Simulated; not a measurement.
# Pr2Te8, PBE: a self-consistent calculation at fixed positions

Program: an electronic-structure code (development build), plane waves with its own PAW datasets. The cell is a known structure type with other elements put in, at an estimated volume. It was generated, and needn't be a real material.

## Input

Lengths are in Å, energies in eV and positions fractional. Keys for the starting density, mixing and convergence are left out.

```yaml
crystal:
  lattice:
    - [6.63120906, 0.0, 0.0]
    - [0.0, 6.63120906, 0.0]
    - [0.0, 0.0, 6.97608496]
  atoms:
    - { symbol: Pr, position: [0.0, 0.0, 0.25], spin: 2.0 }
    - { symbol: Pr, position: [0.0, 0.0, 0.75], spin: -2.0 }
    - { symbol: Te, position: [0.1425, 0.3316, 0.0] }
    - { symbol: Te, position: [0.6684, 0.1425, 0.0] }
    - { symbol: Te, position: [0.8575, 0.6684, 0.0] }
    - { symbol: Te, position: [0.3316, 0.8575, 0.0] }
    - { symbol: Te, position: [0.8575, 0.3316, 0.5] }
    - { symbol: Te, position: [0.3316, 0.1425, 0.5] }
    - { symbol: Te, position: [0.1425, 0.6684, 0.5] }
    - { symbol: Te, position: [0.6684, 0.8575, 0.5] }
kpoints:
  mp_grid: { grid: [3, 3, 3], shift: [0.5, 0.5, 0.0] }
magnetization:
  spin_polarized: true
scf:
  occupations: { method: fermi_dirac }
hamiltonian:
  pseudopotentials: { kind: paw }
  xc: pbe
basis:
  ecutwfc: 420
```

## Result

- Free energy: -69713.0193 eV per cell, -6971.3019 eV per atom (its zero depends on the PAW datasets)
- Energy extrapolated to zero smearing: -69712.8342 eV per cell
- Valence electrons: 154
- k-points at the start of the run: 6
- Spin: collinear
- Total spin moment of the cell: about 0.0 μB

Electrons near each atom are the smooth valence density's integral over a sphere (radii in Å: Pr 1.40, Te 1.40). The spheres may overlap, only waves up to 11 Å⁻¹ are summed, and the values aren't ionic charges. The spin moments are the program's own, from other spheres that don't overlap.

| Atom | Electrons | Spin moment, μB |
|---|---|---|
| Pr 1 | 10.74 | 1.55 |
| Pr 2 | 10.74 | -1.55 |
| Te 3 | 14.11 | 0.00 |
| Te 4 | 14.11 | 0.00 |
| Te 5 | 14.11 | 0.00 |
| Te 6 | 14.11 | 0.00 |
| Te 7 | 14.11 | 0.00 |
| Te 8 | 14.11 | 0.00 |
| Te 9 | 14.11 | 0.00 |
| Te 10 | 14.11 | 0.00 |

Long-wave Fourier components of the smooth valence density, as its integral over the cell times exp(-iG·r), in electrons:

| h k l | d, Å | Re | Im |
|---|---|---|---|
| 0 1 0 | 6.631 | 28.9 | 0.00 |
| 1 0 0 | 6.631 | 28.9 | 0.00 |
| 1 1 0 | 4.689 | -12.8 | 0.00 |
| 1 -1 0 | 4.689 | -12.8 | 0.00 |
| 0 0 2 | 3.488 | 70.4 | 0.00 |
| 0 2 0 | 3.316 | -17.2 | 0.00 |
| 2 0 0 | 3.316 | -17.2 | 0.00 |
| 0 1 2 | 3.087 | -6.36 | 0.00 |
| 0 1 -2 | 3.087 | -6.36 | 0.00 |
| 1 0 2 | 3.087 | -6.36 | 0.00 |
| 1 0 -2 | 3.087 | -6.36 | 0.00 |
| 1 2 0 | 2.966 | 2.78 | 0.00 |
| 1 -2 0 | 2.966 | 2.78 | 0.00 |
| 2 1 0 | 2.966 | 2.78 | 0.00 |

This state isn't known to be the ground state. An open f shell has many self-consistent states, and a run often ends in a higher one.
